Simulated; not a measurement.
# Si2SrPd2, PBEsol: a self-consistent calculation at fixed positions

Program: an electronic-structure code (development build), plane waves with its own PAW datasets. The cell is strained, with displaced atoms. It was generated, and needn't be a real material.

## Input

Lengths are in Å, energies in eV and positions fractional. Keys for the starting density, mixing and convergence are left out.

```yaml
crystal:
  lattice:
    - [-0.064534, 4.347086, -0.015888]
    - [4.234214, -0.064534, -0.018115]
    - [2.105595, 2.159479, -4.973006]
  atoms:
    - { symbol: Si, position: [0.388235, 0.411354, 0.231178] }
    - { symbol: Si, position: [0.620339, 0.59621, 0.803084] }
    - { symbol: Sr, position: [0.00385, 0.041311, 0.998487] }
    - { symbol: Pd, position: [0.734352, 0.248282, 0.539112], spin: 1, spin_axis: [1.0, 0.0, 0.0] }
    - { symbol: Pd, position: [0.207013, 0.761847, 0.521738], spin: 1, spin_axis: [-0.5, 0.86602, 0.0] }
kpoints:
  mp_grid: { grid: [5, 5, 4], shift: [0.5, 0.5, 0.5] }
magnetization:
  noncollinear: true
  spin_orbit: false
scf:
  occupations: { method: gaussian, width: 0.0206 }
hamiltonian:
  pseudopotentials: { kind: paw }
  xc: pbesol
basis:
  ecutwfc: 420
```

## Result

- Free energy: -18551.7123 eV per cell, -3710.3425 eV per atom (its zero depends on the PAW datasets)
- Energy extrapolated to zero smearing: -18551.7119 eV per cell
- Valence electrons: 54
- k-points at the start of the run: 50
- Spin: spinor wavefunctions, with every site's spin moment under 0.01 μB

Electrons near each atom are the smooth valence density's integral over a sphere (radii in Å: Si 1.40, Sr 1.40, Pd 1.40). The spheres may overlap, only waves up to 11 Å⁻¹ are summed, and the values aren't ionic charges.

| Atom | Electrons |
|---|---|
| Si 1 | 3.56 |
| Si 2 | 3.76 |
| Sr 3 | 8.15 |
| Pd 4 | 17.37 |
| Pd 5 | 17.39 |

Long-wave Fourier components of the smooth valence density, as its integral over the cell times exp(-iG·r), in electrons:

| h k l | d, Å | Re | Im |
|---|---|---|---|
| 0 0 1 | 4.956 | -21.4 | 5.72 |
| 1 0 1 | 3.991 | -0.94 | 0.37 |
| 1 0 0 | 3.969 | 5.59 | 0.37 |
| 0 1 1 | 3.905 | 3.49 | -1.22 |
| 0 1 0 | 3.881 | 3.86 | -1.52 |
| 1 -1 0 | 3.079 | -16.1 | -3.98 |
| 1 1 1 | 2.987 | -16.6 | -0.69 |
| 1 0 2 | 2.640 | 8.25 | -0.94 |
| 1 0 -1 | 2.620 | 3.79 | -0.33 |
| 1 -1 -1 | 2.616 | 22.7 | 9.02 |
| 0 1 2 | 2.615 | 3.01 | -0.49 |
| 1 -1 1 | 2.614 | 24.4 | 1.38 |
| 0 1 -1 | 2.594 | 2.03 | -1.29 |
| 1 1 2 | 2.571 | 23.3 | -5.60 |

This state isn't known to be the ground state.
